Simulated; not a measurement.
# Te9Hf2, PBE: a self-consistent calculation at fixed positions

Program: an electronic-structure code (development build), plane waves with its own PAW datasets. The cell is a crystal's, with a point defect. It was generated, and needn't be a real material.

## Input

Lengths are in Å, energies in eV and positions fractional. Keys for the starting density, mixing and convergence are left out.

```yaml
crystal:
  lattice:
    - [4.055269, 0.027593, 0.075656]
    - [1.977326, -6.921482, 0.004149]
    - [-0.261369, -0.063816, -13.567867]
  atoms:
    - { symbol: Te, position: [0.722945, 0.681778, 0.730682] }
    - { symbol: Te, position: [0.28572, 0.334649, 0.249521] }
    - { symbol: Te, position: [0.203215, 0.585957, 0.568451] }
    - { symbol: Te, position: [0.817709, 0.411422, 0.05721] }
    - { symbol: Te, position: [0.791144, 0.444275, 0.447919] }
    - { symbol: Te, position: [0.180826, 0.589784, 0.946907] }
    - { symbol: Hf, position: [0.275828, 0.373855, 0.747552] }
    - { symbol: Hf, position: [0.680352, 0.628792, 0.241336] }
    - { symbol: Te, position: [0.957028, 0.14315, 0.855475] }
    - { symbol: Te, position: [0.113296, 0.864099, 0.349073] }
    - { symbol: Te, position: [0.944696, 0.147383, 0.648996] }
kpoints:
  mp_grid: { grid: [5, 3, 2], shift: [0.5, 0.0, 0.0] }
magnetization:
  spin_polarized: false
scf:
  occupations: { method: fermi_dirac }
  lower_state_search: "off"
hamiltonian:
  pseudopotentials: { kind: paw }
  xc: pbe
basis:
  ecutwfc: 420
```

## Result

- Free energy: -94264.5440 eV per cell, -8569.5040 eV per atom (its zero depends on the PAW datasets)
- Energy extrapolated to zero smearing: -94264.5133 eV per cell
- Valence electrons: 196
- k-points at the start of the run: 16
- Spin: not polarised

Electrons near each atom are the smooth valence density's integral over a sphere (radii in Å: Te 1.40, Hf 1.40). The spheres may overlap, only waves up to 11 Å⁻¹ are summed, and the values aren't ionic charges.

| Atom | Electrons |
|---|---|
| Te 1 | 14.18 |
| Te 2 | 14.14 |
| Te 3 | 14.15 |
| Te 4 | 14.10 |
| Te 5 | 14.11 |
| Te 6 | 14.10 |
| Hf 7 | 24.05 |
| Hf 8 | 23.81 |
| Te 9 | 14.14 |
| Te 10 | 14.07 |
| Te 11 | 14.15 |

Long-wave Fourier components of the smooth valence density, as its integral over the cell times exp(-iG·r), in electrons:

| h k l | d, Å | Re | Im |
|---|---|---|---|
| 0 0 1 | 13.560 | -9.20 | 13.1 |
| 0 1 0 | 6.935 | -68.8 | -8.34 |
| 0 0 2 | 6.780 | -45.1 | 4.38 |
| 0 1 1 | 6.197 | 21.4 | -1.90 |
| 0 1 -1 | 6.151 | -29.1 | -15.0 |
| 0 1 2 | 4.870 | -4.41 | 16.4 |
| 0 1 -2 | 4.826 | 8.32 | -10.0 |
| 0 0 3 | 4.520 | 16.3 | 7.10 |
| 1 0 0 | 3.905 | 29.9 | -2.03 |
| 1 1 0 | 3.876 | -0.03 | -12.5 |
| 0 1 3 | 3.803 | -13.0 | 11.5 |
| 1 0 -1 | 3.792 | -20.5 | -13.0 |
| 0 1 -3 | 3.771 | 24.7 | 7.66 |
| 1 1 -1 | 3.760 | 18.2 | -1.60 |

This state isn't known to be the ground state.
